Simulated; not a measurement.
# K4N4C4S4, a composed functional: a self-consistent calculation at fixed positions

Program: an electronic-structure code (development build), plane waves with its own PAW datasets. The cell is disordered. It was generated, and needn't be a real material.

## Input

Lengths are in Å, energies in eV and positions fractional. Keys for the starting density, mixing and convergence are left out.

```yaml
crystal:
  lattice:
    - [7.004879, -0.615618, 1.141178]
    - [-0.91577, 7.32793, -0.125837]
    - [-0.044743, 1.11886, 7.013176]
  atoms:
    - { symbol: K, position: [0.589716, 0.488012, 0.936235] }
    - { symbol: K, position: [0.881412, 0.227842, 0.224817] }
    - { symbol: K, position: [0.149651, 0.436946, 0.583066] }
    - { symbol: K, position: [0.506406, 0.880325, 0.598316] }
    - { symbol: "N", position: [0.918767, 0.943929, 0.633231] }
    - { symbol: "N", position: [0.208257, 0.23916, 0.940092] }
    - { symbol: "N", position: [0.955656, 0.087646, 0.858157] }
    - { symbol: "N", position: [0.119103, 0.831527, 0.485083] }
    - { symbol: C, position: [0.557252, 0.017517, 0.062148] }
    - { symbol: C, position: [0.01661, 0.586669, 0.932565] }
    - { symbol: C, position: [0.412255, 0.209115, 0.717895] }
    - { symbol: C, position: [0.258585, 0.988346, 0.052882] }
    - { symbol: S, position: [0.343903, 0.716481, 0.174504] }
    - { symbol: S, position: [0.705166, 0.797516, 0.19924] }
    - { symbol: S, position: [0.426364, 0.231104, 0.343688] }
    - { symbol: S, position: [0.980753, 0.663205, 0.268732] }
kpoints:
  mp_grid: { grid: [3, 3, 3], shift: [0.0, 0.5, 0.0] }
magnetization:
  spin_polarized: false
scf:
  occupations: { method: fermi_dirac, width: 0.1194 }
  lower_state_search: "off"
hamiltonian:
  pseudopotentials: { kind: paw }
  xc: { exchange: r2scan, correlation: pbe }
basis:
  ecutwfc: 500
```

## Result

- Free energy: -12303.8074 eV per cell, -768.9880 eV per atom (its zero depends on the PAW datasets)
- Energy extrapolated to zero smearing: -12303.5783 eV per cell
- Valence electrons: 96
- k-points at the start of the run: 14
- Spin: not polarised

Electrons near each atom are the smooth valence density's integral over a sphere (radii in Å: K 1.40, N 1.02, C 1.06, S 1.32). The spheres may overlap, only waves up to 11 Å⁻¹ are summed, and the values aren't ionic charges.

| Atom | Electrons |
|---|---|
| K 1 | 7.84 |
| K 2 | 7.85 |
| K 3 | 7.86 |
| K 4 | 7.84 |
| N 5 | 4.20 |
| N 6 | 4.32 |
| N 7 | 4.18 |
| N 8 | 4.22 |
| C 9 | 3.06 |
| C 10 | 2.97 |
| C 11 | 3.00 |
| C 12 | 3.01 |
| S 13 | 5.08 |
| S 14 | 5.10 |
| S 15 | 5.02 |
| S 16 | 5.05 |

Long-wave Fourier components of the smooth valence density, as its integral over the cell times exp(-iG·r), in electrons:

| h k l | d, Å | Re | Im |
|---|---|---|---|
| 0 1 0 | 7.109 | 6.24 | -0.04 |
| 0 0 1 | 6.925 | 4.47 | -4.38 |
| 1 0 0 | 6.859 | 2.33 | -6.28 |
| 1 -1 0 | 5.641 | 0.33 | 4.36 |
| 0 1 1 | 5.461 | 0.97 | -5.13 |
| 1 0 1 | 5.360 | 1.88 | 5.37 |
| 0 1 -1 | 4.577 | -8.19 | -6.69 |
| 1 0 -1 | 4.499 | -8.75 | 6.46 |
| 1 1 0 | 4.443 | -5.36 | 1.58 |
| 1 -1 1 | 4.382 | 4.57 | 5.76 |
| 1 -1 -1 | 4.365 | 8.70 | -13.4 |
| 1 1 1 | 4.185 | 4.24 | -13.5 |
| 0 2 0 | 3.555 | -2.91 | 4.08 |
| 1 -2 0 | 3.510 | -2.67 | 9.88 |

This state isn't known to be the ground state.
